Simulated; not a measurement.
# Tb3Ge2NiAl3, r2SCAN: a self-consistent calculation at fixed positions

Program: an electronic-structure code (development build), plane waves with its own PAW datasets. The cell is a known structure type with other elements put in, at an estimated volume. It was generated, and needn't be a real material.

## Input

Lengths are in Å, energies in eV and positions fractional. Keys for the starting density, mixing and convergence are left out.

```yaml
crystal:
  lattice:
    - [7.02722016, 0.0, 0.0]
    - [-3.51361008, 6.08575151, 0.0]
    - [0.0, 0.0, 4.26402997]
  atoms:
    - { symbol: Tb, position: [0.0, 0.40859, 0.5] }
    - { symbol: Tb, position: [0.40859, 0.0, 0.5] }
    - { symbol: Tb, position: [0.59141, 0.59141, 0.5] }
    - { symbol: Ge, position: [0.6667, 0.3333, 0.0] }
    - { symbol: Ge, position: [0.3333, 0.6667, 0.0] }
    - { symbol: Ni, position: [0.0, 0.0, 0.5] }
    - { symbol: Al, position: [0.7666, 0.0, 0.0] }
    - { symbol: Al, position: [0.2334, 0.2334, 0.0] }
    - { symbol: Al, position: [0.0, 0.7666, 0.0] }
kpoints:
  mp_grid: { grid: [3, 3, 4], shift: [0.0, 0.0, 0.5] }
magnetization:
  spin_polarized: false
scf:
  occupations: { method: gaussian, width: 0.0113 }
hamiltonian:
  pseudopotentials: { kind: paw }
  xc: r2scan
basis:
  ecutwfc: 500
```

## Result

- Free energy: -45932.8329 eV per cell, -5103.6481 eV per atom (its zero depends on the PAW datasets)
- Energy extrapolated to zero smearing: -45932.8328 eV per cell
- Valence electrons: 112
- k-points at the start of the run: 18 (the crystal's symmetry wasn't imposed)
- Spin: not polarised

Electrons near each atom are the smooth valence density's integral over a sphere (radii in Å: Tb 1.40, Ge 1.40, Ni 1.38, Al 1.40). The spheres may overlap, only waves up to 11 Å⁻¹ are summed, and the values aren't ionic charges.

| Atom | Electrons |
|---|---|
| Tb 1 | 16.83 |
| Tb 2 | 16.83 |
| Tb 3 | 16.83 |
| Ge 4 | 13.14 |
| Ge 5 | 13.14 |
| Ni 6 | 17.60 |
| Al 7 | 2.03 |
| Al 8 | 2.03 |
| Al 9 | 2.03 |

Long-wave Fourier components of the smooth valence density, as the integral over the cell of the density times exp(-iG·r), in electrons:

| h k l | d, Å | Re | Im |
|---|---|---|---|
| 0 1 0 | 6.086 | -4.51 | 0.01 |
| 1 0 0 | 6.086 | -4.51 | -0.01 |
| 1 -1 0 | 6.086 | -4.52 | 0.01 |
| 0 0 1 | 4.264 | -31.9 | 0.00 |
| 1 1 0 | 3.514 | 18.8 | -24.3 |
| 1 -2 0 | 3.514 | 18.8 | -24.3 |
| 2 -1 0 | 3.514 | 18.8 | 24.3 |
| 0 1 1 | 3.492 | -15.4 | -0.01 |
| 0 1 -1 | 3.492 | -15.4 | -0.01 |
| 1 0 1 | 3.492 | -15.4 | 0.01 |
| 1 0 -1 | 3.492 | -15.4 | 0.01 |
| 1 -1 1 | 3.492 | -15.4 | -0.01 |
| 1 -1 -1 | 3.492 | -15.4 | -0.01 |
| 0 2 0 | 3.043 | 24.6 | 0.00 |

This state isn't known to be the ground state. Spin polarisation was switched off, and a magnetic state may lie much lower.
